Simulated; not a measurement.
# Ir6Hf2B8, a composed functional: a self-consistent calculation at fixed positions

Program: an electronic-structure code (development build), plane waves with its own PAW datasets. The cell is strained, with displaced atoms. It was generated, and needn't be a real material.

## Input

Lengths are in Å, energies in eV and positions fractional. Keys for the starting density, mixing and convergence are left out.

```yaml
crystal:
  lattice:
    - [7.796946, -0.011899, 0.0099]
    - [-3.908778, 6.744562, -0.004842]
    - [0.004574, 5.8e-05, 3.601456]
  atoms:
    - { symbol: Ir, position: [0.052559, 0.309206, 0.244702] }
    - { symbol: Ir, position: [0.742362, 0.068318, 0.684392] }
    - { symbol: Ir, position: [0.703391, 0.73603, 0.212657] }
    - { symbol: Ir, position: [0.924664, 0.692839, 0.760145] }
    - { symbol: Ir, position: [0.246236, 0.927628, 0.318055] }
    - { symbol: Ir, position: [0.310815, 0.221492, 0.825687] }
    - { symbol: Hf, position: [0.301932, 0.623239, 0.72924] }
    - { symbol: Hf, position: [0.670135, 0.355585, 0.227463] }
    - { symbol: B, position: [0.040254, 0.003466, 0.982687] }
    - { symbol: B, position: [0.997093, 0.012495, 0.428087] }
    - { symbol: B, position: [0.404917, 0.445989, 0.23575] }
    - { symbol: B, position: [0.977182, 0.429683, 0.766392] }
    - { symbol: B, position: [0.566181, 0.991947, 0.216216] }
    - { symbol: B, position: [0.628275, 0.585774, 0.770098] }
    - { symbol: B, position: [0.039911, 0.631885, 0.273022] }
    - { symbol: B, position: [0.444648, 0.050504, 0.763597] }
kpoints:
  mp_grid: { grid: [3, 3, 5], shift: [0.0, 0.0, 0.0] }
magnetization:
  spin_polarized: false
scf:
  occupations: { method: gaussian, width: 0.0206 }
  lower_state_search: "off"
hamiltonian:
  pseudopotentials: { kind: paw }
  xc: { exchange: { rpw86: 0.3, slater: 0.7 }, correlation: lyp }
basis:
  ecutwfc: 420
```

## Result

- Free energy: -102346.7184 eV per cell, -6396.6699 eV per atom (its zero depends on the PAW datasets)
- Energy extrapolated to zero smearing: -102346.7179 eV per cell
- Valence electrons: 178
- k-points at the start of the run: 23
- Spin: not polarised

Electrons near each atom are the smooth valence density's integral over a sphere (radii in Å: Ir 1.40, Hf 1.40, B 1.15). The spheres may overlap, only waves up to 11 Å⁻¹ are summed, and the values aren't ionic charges.

| Atom | Electrons |
|---|---|
| Ir 1 | 16.18 |
| Ir 2 | 16.15 |
| Ir 3 | 16.45 |
| Ir 4 | 16.59 |
| Ir 5 | 16.40 |
| Ir 6 | 16.40 |
| Hf 7 | 24.05 |
| Hf 8 | 24.07 |
| B 9 | 3.33 |
| B 10 | 3.11 |
| B 11 | 2.88 |
| B 12 | 2.99 |
| B 13 | 2.91 |
| B 14 | 3.41 |
| B 15 | 3.11 |
| B 16 | 3.09 |

Long-wave Fourier components of the smooth valence density, as its integral over the cell times exp(-iG·r), in electrons:

| h k l | d, Å | Re | Im |
|---|---|---|---|
| 1 -1 0 | 6.758 | -3.03 | -7.03 |
| 1 0 0 | 6.740 | -0.11 | 0.48 |
| 0 1 0 | 6.739 | -12.1 | -1.20 |
| 2 -1 0 | 3.898 | 12.6 | 7.64 |
| 1 -2 0 | 3.898 | 4.85 | -7.48 |
| 1 1 0 | 3.887 | 6.72 | 3.46 |
| 0 0 1 | 3.601 | 0.90 | -1.45 |
| 2 -2 0 | 3.379 | -35.8 | -10.3 |
| 2 0 0 | 3.370 | -40.1 | -3.71 |
| 0 2 0 | 3.369 | -18.7 | -7.69 |
| 1 -1 1 | 3.181 | -10.1 | -9.17 |
| 1 0 1 | 3.179 | 19.8 | 3.22 |
| 0 1 1 | 3.176 | -24.7 | -5.64 |
| 0 1 -1 | 3.176 | 10.5 | -6.25 |

This state isn't known to be the ground state.
